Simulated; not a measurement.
# Se6Ga4, a composed functional: a self-consistent calculation at fixed positions

Program: an electronic-structure code (development build), plane waves with its own PAW datasets. The cell is strained, with displaced atoms. It was generated, and needn't be a real material. It carries a charge of -1 e.

## Input

Lengths are in Å, energies in eV and positions fractional. Keys for the starting density, mixing and convergence are left out.

```yaml
crystal:
  lattice:
    - [-6.397947, -0.057676, -0.014223]
    - [1.934994, -6.318095, -0.012809]
    - [3.211413, 0.044696, 5.561391]
  atoms:
    - { symbol: Se, position: [0.908537, 0.894784, 0.519408] }
    - { symbol: Se, position: [0.376117, 0.39326, 0.482968] }
    - { symbol: Se, position: [0.584873, 0.888219, 0.831578] }
    - { symbol: Se, position: [0.750735, 0.387471, 0.160745] }
    - { symbol: Ga, position: [0.276921, 0.002275, 0.486013] }
    - { symbol: Ga, position: [0.784418, 0.51074, 0.512452] }
    - { symbol: Ga, position: [0.578183, 0.998149, 0.166714] }
    - { symbol: Ga, position: [0.424055, 0.505189, 0.851231] }
    - { symbol: Se, position: [0.207436, 0.861791, 0.153605] }
    - { symbol: Se, position: [0.050562, 0.373602, 0.838171] }
kpoints:
  mp_grid: { grid: [4, 3, 3], shift: [0.0, 0.5, 0.0] }
magnetization:
  spin_polarized: false
scf:
  occupations: { method: fermi_dirac }
  lower_state_search: "off"
hamiltonian:
  pseudopotentials: { kind: paw }
  xc:
    exchange: { pbe: { weight: 1.0, kappa: 0.969, mu: 0.1972 } }
    correlation: lyp
total_charge: -1
basis:
  ecutwfc: 420
```

## Result

- Free energy: -47846.0461 eV per cell, -4784.6046 eV per atom (its zero depends on the PAW datasets)
- Energy extrapolated to zero smearing: -47845.9826 eV per cell
- Valence electrons: 149
- k-points at the start of the run: 19
- Spin: not polarised

Electrons near each atom are the smooth valence density's integral over a sphere (radii in Å: Se 1.40, Ga 1.40). The spheres may overlap, only waves up to 11 Å⁻¹ are summed, and the values aren't ionic charges.

| Atom | Electrons |
|---|---|
| Se 1 | 15.24 |
| Se 2 | 15.20 |
| Se 3 | 15.28 |
| Se 4 | 15.27 |
| Ga 5 | 12.49 |
| Ga 6 | 12.47 |
| Ga 7 | 12.44 |
| Ga 8 | 12.47 |
| Se 9 | 15.32 |
| Se 10 | 15.33 |

Long-wave Fourier components of the smooth valence density, as the integral over the cell of the density times exp(-iG·r), in electrons:

| h k l | d, Å | Re | Im |
|---|---|---|---|
| 0 1 0 | 6.335 | -0.64 | 1.70 |
| 0 0 1 | 5.554 | -8.32 | 0.15 |
| 1 0 -1 | 5.383 | -13.1 | 1.62 |
| 1 0 0 | 5.357 | -12.5 | 0.94 |
| 1 -1 -1 | 4.717 | 1.87 | 6.84 |
| 1 -1 0 | 4.715 | -3.34 | -7.16 |
| 0 1 -1 | 4.188 | -1.03 | 14.8 |
| 0 1 1 | 4.165 | -1.86 | -14.3 |
| 1 1 -1 | 3.679 | 4.18 | 9.18 |
| 1 1 0 | 3.663 | -2.86 | -8.97 |
| 1 0 -2 | 3.178 | -4.81 | 1.70 |
| 0 2 0 | 3.168 | 44.2 | 64.9 |
| 1 0 1 | 3.162 | -5.51 | 3.23 |
| 2 -1 -1 | 3.132 | -1.96 | 0.73 |

This state isn't known to be the ground state.
